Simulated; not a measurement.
# O12Ga4Cr4, PBE: a self-consistent calculation at fixed positions

Program: an electronic-structure code (development build), plane waves with its own PAW datasets. The cell is a known structure type with other elements put in, at an estimated volume. It was generated, and needn't be a real material.

## Input

Lengths are in Å, energies in eV and positions fractional. Keys for the starting density, mixing and convergence are left out.

```yaml
crystal:
  lattice:
    - [4.78309543, 8.47006487, 0.0]
    - [0.0, 8.47006487, 2.91968154]
    - [4.78309543, 0.0, 2.91968154]
  atoms:
    - { symbol: O, position: [0.23, 0.923, 0.577] }
    - { symbol: O, position: [0.73, 0.423, 0.077] }
    - { symbol: O, position: [0.173, 0.48, 0.02] }
    - { symbol: O, position: [0.673, 0.98, 0.52] }
    - { symbol: O, position: [0.151, 0.849, 0.151] }
    - { symbol: O, position: [0.651, 0.349, 0.651] }
    - { symbol: O, position: [0.099, 0.401, 0.599] }
    - { symbol: O, position: [0.599, 0.901, 0.099] }
    - { symbol: Ga, position: [0.29, 0.71, 0.79] }
    - { symbol: Ga, position: [0.79, 0.21, 0.29] }
    - { symbol: Ga, position: [0.46, 0.04, 0.46] }
    - { symbol: Ga, position: [0.96, 0.54, 0.96] }
    - { symbol: Cr, position: [0.375, 0.875, 0.125] }
    - { symbol: Cr, position: [0.875, 0.375, 0.625] }
    - { symbol: Cr, position: [0.125, 0.625, 0.375] }
    - { symbol: Cr, position: [0.625, 0.125, 0.875] }
    - { symbol: O, position: [0.077, 0.77, 0.73] }
    - { symbol: O, position: [0.577, 0.27, 0.23] }
    - { symbol: O, position: [0.02, 0.327, 0.173] }
    - { symbol: O, position: [0.52, 0.827, 0.673] }
kpoints:
  mp_grid: { grid: [4, 4, 4], shift: [0.0, 0.5, 0.5] }
magnetization:
  spin_polarized: true
scf:
  occupations: { method: fermi_dirac, width: 0.0338 }
hamiltonian:
  pseudopotentials: { kind: paw }
  xc: pbe
basis:
  ecutwfc: 420
```

## Result

- Free energy: -35447.5100 eV per cell, -1772.3755 eV per atom (its zero depends on the PAW datasets)
- Energy extrapolated to zero smearing: -35447.4893 eV per cell
- Valence electrons: 180
- k-points at the start of the run: 32 (the crystal's symmetry wasn't imposed)
- Spin: collinear
- Total spin moment of the cell: about -0.5 μB

Electrons near each atom are the smooth valence density's integral over a sphere (radii in Å: O 0.95, Ga 1.40, Cr 1.40). The spheres may overlap, only waves up to 11 Å⁻¹ are summed, and the values aren't ionic charges. The spin moments are the program's own, from other spheres that don't overlap.

| Atom | Electrons | Spin moment, μB |
|---|---|---|
| O 1 | 5.60 | -0.07 |
| O 2 | 5.60 | -0.07 |
| O 3 | 5.60 | -0.07 |
| O 4 | 5.60 | -0.07 |
| O 5 | 5.76 | 0.00 |
| O 6 | 5.76 | 0.00 |
| O 7 | 5.75 | 0.05 |
| O 8 | 5.75 | -0.04 |
| Ga 9 | 13.53 | 0.00 |
| Ga 10 | 13.53 | 0.00 |
| Ga 11 | 13.53 | 0.00 |
| Ga 12 | 13.53 | 0.00 |
| Cr 13 | 12.88 | 2.67 |
| Cr 14 | 12.88 | -2.64 |
| Cr 15 | 12.88 | -2.64 |
| Cr 16 | 12.88 | 2.67 |
| O 17 | 5.60 | -0.07 |
| O 18 | 5.60 | -0.07 |
| O 19 | 5.60 | -0.07 |
| O 20 | 5.60 | -0.07 |

Long-wave Fourier components of the smooth valence density, as its integral over the cell times exp(-iG·r), in electrons:

| h k l | d, Å | Re | Im |
|---|---|---|---|
| 1 0 1 | 4.783 | 0.23 | 0.00 |
| 2 2 0 | 4.235 | 3.90 | 0.00 |
| 0 1 -1 | 4.165 | 0.00 | 16.8 |
| 2 1 1 | 4.165 | 0.00 | -16.8 |
| 1 2 -1 | 3.171 | 59.8 | 0.01 |
| 3 2 1 | 3.171 | 59.8 | -0.01 |
| 0 1 1 | 2.920 | -16.7 | 0.00 |
| 1 1 2 | 2.492 | -76.7 | -0.01 |
| 1 -1 0 | 2.492 | -76.7 | -0.01 |
| 2 3 -1 | 2.431 | 0.00 | 57.3 |
| 4 3 1 | 2.431 | 0.00 | -57.3 |
| 2 1 -1 | 2.404 | -38.1 | 0.00 |
| 2 3 1 | 2.404 | -38.1 | 0.00 |
| 2 0 2 | 2.392 | 14.1 | 0.00 |

This state isn't known to be the ground state.
